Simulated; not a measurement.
# Mo2Te4, PBE: a self-consistent calculation at fixed positions

Program: an electronic-structure code (development build), plane waves with its own PAW datasets. The cell is strained, with displaced atoms. It was generated, and needn't be a real material.

## Input

Lengths are in Å, energies in eV and positions fractional. Keys for the starting density, mixing and convergence are left out.

```yaml
crystal:
  lattice:
    - [1.885819, 3.14579, -0.003055]
    - [-1.783682, 3.086821, -0.036476]
    - [0.132742, -0.090651, 13.831735]
  atoms:
    - { symbol: Mo, position: [0.309835, 0.309337, 0.244847] }
    - { symbol: Mo, position: [0.657423, 0.682196, 0.747919] }
    - { symbol: Te, position: [0.290105, 0.309688, 0.638202] }
    - { symbol: Te, position: [0.655855, 0.659789, 0.116149] }
    - { symbol: Te, position: [0.2851, 0.353621, 0.882378] }
    - { symbol: Te, position: [0.675755, 0.624707, 0.390044] }
kpoints:
  mp_grid: { grid: [6, 6, 2], shift: [0.5, 0.0, 0.5] }
magnetization:
  spin_polarized: false
scf:
  occupations: { method: fermi_dirac }
  lower_state_search: "off"
hamiltonian:
  pseudopotentials: { kind: paw }
  xc: pbe
basis:
  ecutwfc: 420
```

## Result

- Free energy: -37832.3457 eV per cell, -6305.3909 eV per atom (its zero depends on the PAW datasets)
- Energy extrapolated to zero smearing: -37832.3255 eV per cell
- Valence electrons: 92
- k-points at the start of the run: 36
- Spin: not polarised

Electrons near each atom are the smooth valence density's integral over a sphere (radii in Å: Mo 1.40, Te 1.40). The spheres may overlap, only waves up to 11 Å⁻¹ are summed, and the values aren't ionic charges.

| Atom | Electrons |
|---|---|
| Mo 1 | 12.45 |
| Mo 2 | 12.80 |
| Te 3 | 14.37 |
| Te 4 | 14.17 |
| Te 5 | 14.13 |
| Te 6 | 14.04 |

Long-wave Fourier components of the smooth valence density, as its integral over the cell times exp(-iG·r), in electrons:

| h k l | d, Å | Re | Im |
|---|---|---|---|
| 0 0 1 | 13.829 | 1.31 | 2.06 |
| 0 0 2 | 6.915 | -21.4 | -1.17 |
| 0 0 3 | 4.610 | 1.34 | -4.80 |
| 0 0 4 | 3.457 | -22.7 | 8.49 |
| 1 0 0 | 3.207 | -22.2 | -2.95 |
| 1 0 1 | 3.131 | 9.57 | -0.31 |
| 1 0 -1 | 3.117 | -11.0 | -3.51 |
| 0 1 0 | 3.116 | -27.8 | -1.84 |
| 1 1 0 | 3.115 | -31.2 | -6.33 |
| 0 1 -1 | 3.055 | -7.73 | -0.11 |
| 1 1 -1 | 3.047 | 8.55 | 6.57 |
| 1 1 1 | 3.030 | -8.96 | -1.60 |
| 0 1 1 | 3.025 | 6.35 | 1.34 |
| 1 0 2 | 2.920 | 5.00 | 5.27 |

This state isn't known to be the ground state.
